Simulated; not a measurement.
# La2Ba2C2O6, a composed functional: a self-consistent calculation at fixed positions

Program: an electronic-structure code (development build), plane waves with its own PAW datasets. The cell is a known structure type with other elements put in, then strained and with its atoms displaced. It was generated, and needn't be a real material.

## Input

Lengths are in Å, energies in eV and positions fractional. Keys for the starting density, mixing and convergence are left out.

```yaml
crystal:
  lattice:
    - [5.47248, -0.085148, 0.026756]
    - [-2.80998, 4.790562, 0.026767]
    - [0.064713, 0.112115, 13.299993]
  atoms:
    - { symbol: La, position: [0.346366, 0.685644, 0.29341] }
    - { symbol: La, position: [0.686402, 0.359817, 0.810017] }
    - { symbol: Ba, position: [0.330466, 0.658766, 0.004556] }
    - { symbol: Ba, position: [0.664054, 0.317379, 0.507493] }
    - { symbol: C, position: [0.993511, 0.995242, 0.411846] }
    - { symbol: C, position: [0.008099, 0.019866, 0.922359] }
    - { symbol: O, position: [0.153734, 0.894249, 0.414775] }
    - { symbol: O, position: [0.303241, 0.180037, 0.917942] }
    - { symbol: O, position: [0.152676, 0.273307, 0.41195] }
    - { symbol: O, position: [0.866351, 0.142957, 0.911354] }
    - { symbol: O, position: [0.714924, 0.854003, 0.434695] }
    - { symbol: O, position: [0.879965, 0.7435, 0.924421] }
kpoints:
  mp_grid: { grid: [4, 4, 2], shift: [0.0, 0.5, 0.0] }
magnetization:
  spin_polarized: false
scf:
  occupations: { method: fermi_dirac }
  lower_state_search: "off"
hamiltonian:
  pseudopotentials: { kind: paw }
  xc:
    exchange: { pbe: { weight: 1.0, kappa: 0.569, mu: 0.2653 } }
    correlation: lyp
basis:
  ecutwfc: 420
```

## Result

- Free energy: -28442.5892 eV per cell, -2370.2158 eV per atom (its zero depends on the PAW datasets)
- Energy extrapolated to zero smearing: -28442.4047 eV per cell
- Valence electrons: 86
- k-points at the start of the run: 16
- Spin: not polarised

Electrons near each atom are the smooth valence density's integral over a sphere (radii in Å: La 1.40, Ba 1.40, C 1.06, O 0.95). The spheres may overlap, only waves up to 11 Å⁻¹ are summed, and the values aren't ionic charges.

| Atom | Electrons |
|---|---|
| La 1 | 8.11 |
| La 2 | 8.21 |
| Ba 3 | 7.33 |
| Ba 4 | 7.30 |
| C 5 | 5.74 |
| C 6 | 5.55 |
| O 7 | 5.99 |
| O 8 | 5.86 |
| O 9 | 5.91 |
| O 10 | 5.98 |
| O 11 | 5.87 |
| O 12 | 5.92 |

Long-wave Fourier components of the smooth valence density, as its integral over the cell times exp(-iG·r), in electrons:

| h k l | d, Å | Re | Im |
|---|---|---|---|
| 0 0 1 | 13.298 | 1.03 | -0.14 |
| 0 0 2 | 6.649 | 22.8 | 43.6 |
| 1 -1 0 | 4.805 | 6.02 | 0.28 |
| 0 1 0 | 4.746 | 4.97 | -1.14 |
| 1 0 0 | 4.677 | 3.86 | -0.44 |
| 1 -1 1 | 4.519 | 12.8 | 1.78 |
| 1 -1 -1 | 4.519 | -12.8 | 1.78 |
| 0 1 1 | 4.494 | 10.8 | -0.71 |
| 0 1 -1 | 4.446 | -16.4 | 2.90 |
| 1 0 1 | 4.436 | -13.4 | -0.67 |
| 0 0 3 | 4.433 | -1.36 | 2.19 |
| 1 0 -1 | 4.388 | 15.5 | -2.52 |
| 1 -1 2 | 3.895 | 9.92 | 11.7 |
| 0 1 2 | 3.894 | 10.9 | 9.70 |

This state isn't known to be the ground state.
